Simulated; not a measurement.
# Ge4O7, PBE: a self-consistent calculation at fixed positions

Program: an electronic-structure code (development build), plane waves with its own PAW datasets. The cell is a crystal's, with a point defect. It was generated, and needn't be a real material.

## Input

Lengths are in Å, energies in eV and positions fractional. Keys for the starting density, mixing and convergence are left out.

```yaml
crystal:
  lattice:
    - [4.529132, -0.035179, -0.002142]
    - [-0.035179, 4.468018, 0.025102]
    - [-0.002142, 0.025102, 4.515034]
  atoms:
    - { symbol: Ge, position: [0.974335, 0.993686, 0.0006] }
    - { symbol: Ge, position: [0.532049, 0.010424, 0.493535] }
    - { symbol: Ge, position: [0.511793, 0.481467, 0.979796] }
    - { symbol: Ge, position: [0.99183, 0.493158, 0.486417] }
    - { symbol: O, position: [0.34408, 0.360906, 0.350235] }
    - { symbol: O, position: [0.154932, 0.636581, 0.833716] }
    - { symbol: O, position: [0.656556, 0.861891, 0.145569] }
    - { symbol: O, position: [0.638929, 0.640395, 0.661414] }
    - { symbol: O, position: [0.832814, 0.350259, 0.149774] }
    - { symbol: O, position: [0.138542, 0.867349, 0.344577] }
    - { symbol: O, position: [0.342766, 0.147522, 0.85848] }
kpoints:
  mp_grid: { grid: [4, 4, 4], shift: [0.5, 0.5, 0.0] }
magnetization:
  spin_polarized: false
scf:
  occupations: { method: fermi_dirac }
  lower_state_search: "off"
hamiltonian:
  pseudopotentials: { kind: paw }
  xc: pbe
basis:
  ecutwfc: 420
```

## Result

- Free energy: -21143.4319 eV per cell, -1922.1302 eV per atom (its zero depends on the PAW datasets)
- Energy extrapolated to zero smearing: -21143.4319 eV per cell
- Valence electrons: 98
- k-points at the start of the run: 32
- Spin: not polarised

Electrons near each atom are the smooth valence density's integral over a sphere (radii in Å: Ge 1.40, O 0.95). The spheres may overlap, only waves up to 11 Å⁻¹ are summed, and the values aren't ionic charges.

| Atom | Electrons |
|---|---|
| Ge 1 | 14.93 |
| Ge 2 | 14.18 |
| Ge 3 | 15.65 |
| Ge 4 | 14.63 |
| O 5 | 5.90 |
| O 6 | 5.88 |
| O 7 | 6.03 |
| O 8 | 5.98 |
| O 9 | 6.00 |
| O 10 | 5.88 |
| O 11 | 5.91 |

Long-wave Fourier components of the smooth valence density, as its integral over the cell times exp(-iG·r), in electrons:

| h k l | d, Å | Re | Im |
|---|---|---|---|
| 1 0 0 | 4.529 | -3.04 | 1.34 |
| 0 0 1 | 4.515 | 3.34 | -3.88 |
| 0 1 0 | 4.467 | -3.02 | 1.30 |
| 1 -1 0 | 3.205 | 2.06 | -3.28 |
| 1 0 -1 | 3.199 | -2.80 | 6.63 |
| 1 0 1 | 3.196 | 4.26 | -1.67 |
| 0 1 1 | 3.193 | -1.20 | -6.02 |
| 0 1 -1 | 3.158 | 5.37 | 2.16 |
| 1 1 0 | 3.156 | -3.35 | 4.39 |
| 1 -1 -1 | 2.624 | 25.2 | -2.52 |
| 1 -1 1 | 2.603 | 30.0 | 2.86 |
| 1 1 1 | 2.595 | 30.0 | -0.86 |
| 1 1 -1 | 2.578 | 28.8 | 1.63 |
| 2 0 0 | 2.264 | 22.3 | -4.91 |

This state isn't known to be the ground state.
